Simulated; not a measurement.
# As2Ag6, a composed functional: a self-consistent calculation at fixed positions

Program: an electronic-structure code (development build), plane waves with its own PAW datasets. The cell is a known structure type with other elements put in, at an estimated volume. It was generated, and needn't be a real material.

## Input

Lengths are in Å, energies in eV and positions fractional. Keys for the starting density, mixing and convergence are left out.

```yaml
crystal:
  lattice:
    - [4.957584, 0.0, 0.0]
    - [-2.478792, 4.293395, 0.0]
    - [0.0, 0.0, 8.764516]
  atoms:
    - { symbol: As, position: [0.3333, 0.6667, 0.25] }
    - { symbol: As, position: [0.6666, 0.3333, 0.75] }
    - { symbol: Ag, position: [0.0, 0.0, 0.25] }
    - { symbol: Ag, position: [0.0, 0.0, 0.75] }
    - { symbol: Ag, position: [0.3333, 0.6667, 0.583] }
    - { symbol: Ag, position: [0.6666, 0.3333, 0.083] }
    - { symbol: Ag, position: [0.3333, 0.6667, 0.917] }
    - { symbol: Ag, position: [0.6667, 0.3334, 0.417] }
kpoints:
  mp_grid: { grid: [4, 4, 2], shift: [0.0, 0.0, 0.5] }
magnetization:
  spin_polarized: false
scf:
  occupations: { method: fermi_dirac }
  lower_state_search: "off"
hamiltonian:
  pseudopotentials: { kind: paw }
  xc: { exchange: rpw86, correlation: pbe }
basis:
  ecutwfc: 420
```

## Result

- Free energy: -55595.3276 eV per cell, -6949.4160 eV per atom (its zero depends on the PAW datasets)
- Energy extrapolated to zero smearing: -55595.2807 eV per cell
- Valence electrons: 144
- k-points at the start of the run: 16
- Spin: not polarised

Electrons near each atom are the smooth valence density's integral over a sphere (radii in Å: As 1.40, Ag 1.40). The spheres may overlap, only waves up to 11 Å⁻¹ are summed, and the values aren't ionic charges.

| Atom | Electrons |
|---|---|
| As 1 | 13.77 |
| As 2 | 13.77 |
| Ag 3 | 17.89 |
| Ag 4 | 17.89 |
| Ag 5 | 17.87 |
| Ag 6 | 17.87 |
| Ag 7 | 17.87 |
| Ag 8 | 17.87 |

Long-wave Fourier components of the smooth valence density, as its integral over the cell times exp(-iG·r), in electrons:

| h k l | d, Å | Re | Im |
|---|---|---|---|
| 0 0 2 | 4.382 | -24.1 | 0.00 |
| 0 1 0 | 4.293 | -12.1 | 0.00 |
| 1 0 0 | 4.293 | -12.1 | -0.01 |
| 1 -1 0 | 4.293 | -12.1 | -0.01 |
| 0 1 1 | 3.856 | -5.30 | 0.00 |
| 0 1 -1 | 3.856 | 5.31 | -0.01 |
| 1 0 1 | 3.856 | 5.31 | -0.01 |
| 1 0 -1 | 3.856 | -5.32 | 0.00 |
| 1 -1 1 | 3.856 | -5.31 | 0.00 |
| 1 -1 -1 | 3.856 | 5.31 | 0.00 |
| 0 1 2 | 3.067 | -28.4 | 0.00 |
| 0 1 -2 | 3.067 | -28.4 | 0.01 |
| 1 0 2 | 3.067 | -28.4 | 0.01 |
| 1 0 -2 | 3.067 | -28.4 | 0.00 |

This state isn't known to be the ground state.
